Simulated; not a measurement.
# ThB6, PBE: a self-consistent calculation at fixed positions

Program: an electronic-structure code (development build), plane waves with its own PAW datasets. The cell matches entry 1009032 of the Crystallography Open Database, at 1.009 times its volume per atom.

## Input

Lengths are in Å, energies in eV and positions fractional. Keys for the starting density, mixing and convergence are left out.

```yaml
crystal:
  lattice:
    - [4.12596383, 0.0, 0.0]
    - [0.0, 4.12596383, 0.0]
    - [0.0, 0.0, 4.12596383]
  atoms:
    - { symbol: Th, position: [0.5, 0.5, 0.5] }
    - { symbol: B, position: [0.293, 0.0, 0.0] }
    - { symbol: B, position: [0.0, 0.293, 0.0] }
    - { symbol: B, position: [0.707, 0.0, 0.0] }
    - { symbol: B, position: [0.0, 0.707, 0.0] }
    - { symbol: B, position: [0.0, 0.0, 0.293] }
    - { symbol: B, position: [0.0, 0.0, 0.707] }
kpoints:
  mp_grid: { grid: [4, 4, 4], shift: [0.0, 0.0, 0.0] }
magnetization:
  spin_polarized: false
scf:
  occupations: { method: fermi_dirac }
hamiltonian:
  pseudopotentials: { kind: paw }
  xc: pbe
basis:
  ecutwfc: 420
```

## Result

- Free energy: -14172.3381 eV per cell, -2024.6197 eV per atom (its zero depends on the PAW datasets)
- Energy extrapolated to zero smearing: -14172.3161 eV per cell
- Valence electrons: 30
- k-points at the start of the run: 10
- Spin: not polarised

Electrons near each atom are the smooth valence density's integral over a sphere (radii in Å: Th 1.40, B 1.15). The spheres may overlap, only waves up to 11 Å⁻¹ are summed, and the values aren't ionic charges.

| Atom | Electrons |
|---|---|
| Th 1 | 8.52 |
| B 2 | 3.72 |
| B 3 | 3.72 |
| B 4 | 3.72 |
| B 5 | 3.72 |
| B 6 | 3.72 |
| B 7 | 3.72 |

Long-wave Fourier components of the smooth valence density, as its integral over the cell times exp(-iG·r), in electrons:

| h k l | d, Å | Re | Im |
|---|---|---|---|
| 0 0 1 | 4.126 | 0.73 | 0.00 |
| 0 1 0 | 4.126 | 0.73 | 0.00 |
| 1 0 0 | 4.126 | 0.73 | 0.00 |
| 0 1 1 | 2.917 | 4.85 | 0.00 |
| 0 1 -1 | 2.917 | 4.85 | 0.00 |
| 1 0 1 | 2.917 | 4.85 | 0.00 |
| 1 0 -1 | 2.917 | 4.85 | 0.00 |
| 1 1 0 | 2.917 | 4.85 | 0.00 |
| 1 -1 0 | 2.917 | 4.85 | 0.00 |
| 1 1 1 | 2.382 | -3.63 | 0.00 |
| 1 1 -1 | 2.382 | -3.63 | 0.00 |
| 1 -1 1 | 2.382 | -3.63 | 0.00 |
| 1 -1 -1 | 2.382 | -3.63 | 0.00 |
| 0 0 2 | 2.063 | 2.69 | 0.00 |

This state isn't known to be the ground state.
